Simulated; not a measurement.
# NBa2H, a composed functional: a self-consistent calculation at fixed positions

Program: an electronic-structure code (development build), plane waves with its own PAW datasets. The cell matches entry 4030485 of the Crystallography Open Database, at 1.044 times its volume per atom.

## Input

Lengths are in Å, energies in eV and positions fractional. Keys for the starting density, mixing and convergence are left out.

```yaml
crystal:
  lattice:
    - [4.084275, 0.0, 0.0]
    - [-2.042138, 3.537088, 0.0]
    - [0.0, -2.358055, 6.929877]
  atoms:
    - { symbol: "N", position: [0.5, 0.0, 0.5] }
    - { symbol: Ba, position: [0.24004, 0.48008, 0.72012] }
    - { symbol: Ba, position: [0.75996, 0.51992, 0.27988] }
    - { symbol: H, position: [0.0, 0.0, 0.0] }
kpoints:
  mp_grid: { grid: [5, 5, 3], shift: [0.0, 0.0, 0.5] }
magnetization:
  spin_polarized: false
scf:
  occupations: { method: fermi_dirac }
  lower_state_search: "off"
hamiltonian:
  pseudopotentials: { kind: paw }
  xc: { exchange: b88, correlation: pbe }
basis:
  ecutwfc: 420
```

## Result

- Free energy: -12349.6033 eV per cell, -3087.4008 eV per atom (its zero depends on the PAW datasets)
- Energy extrapolated to zero smearing: -12349.6028 eV per cell
- Valence electrons: 26
- k-points at the start of the run: 24
- Spin: not polarised

Electrons near each atom are the smooth valence density's integral over a sphere (radii in Å: N 1.02, Ba 1.40, H 0.66). The spheres may overlap, only waves up to 11 Å⁻¹ are summed, and the values aren't ionic charges.

| Atom | Electrons |
|---|---|
| N 1 | 4.61 |
| Ba 2 | 7.41 |
| Ba 3 | 7.41 |
| H 4 | 0.60 |

Long-wave Fourier components of the smooth valence density, as its integral over the cell times exp(-iG·r), in electrons:

| h k l | d, Å | Re | Im |
|---|---|---|---|
| 0 0 1 | 6.930 | -6.91 | 0.00 |
| 1 0 0 | 3.487 | -2.57 | 0.00 |
| 1 -1 0 | 3.487 | -2.57 | 0.00 |
| 0 1 -1 | 3.487 | -2.57 | 0.00 |
| 0 0 2 | 3.465 | -3.24 | 0.00 |
| 1 0 -1 | 3.349 | -3.46 | 0.00 |
| 1 -1 1 | 3.349 | -3.46 | 0.00 |
| 0 1 0 | 3.349 | -3.46 | 0.00 |
| 0 1 -2 | 2.924 | 10.7 | 0.00 |
| 1 0 1 | 2.924 | 10.7 | 0.00 |
| 1 -1 -1 | 2.924 | 10.7 | 0.00 |
| 1 0 -2 | 2.694 | -0.76 | 0.00 |
| 1 -1 2 | 2.694 | -0.76 | 0.00 |
| 0 1 1 | 2.694 | -0.76 | 0.00 |

This state isn't known to be the ground state.
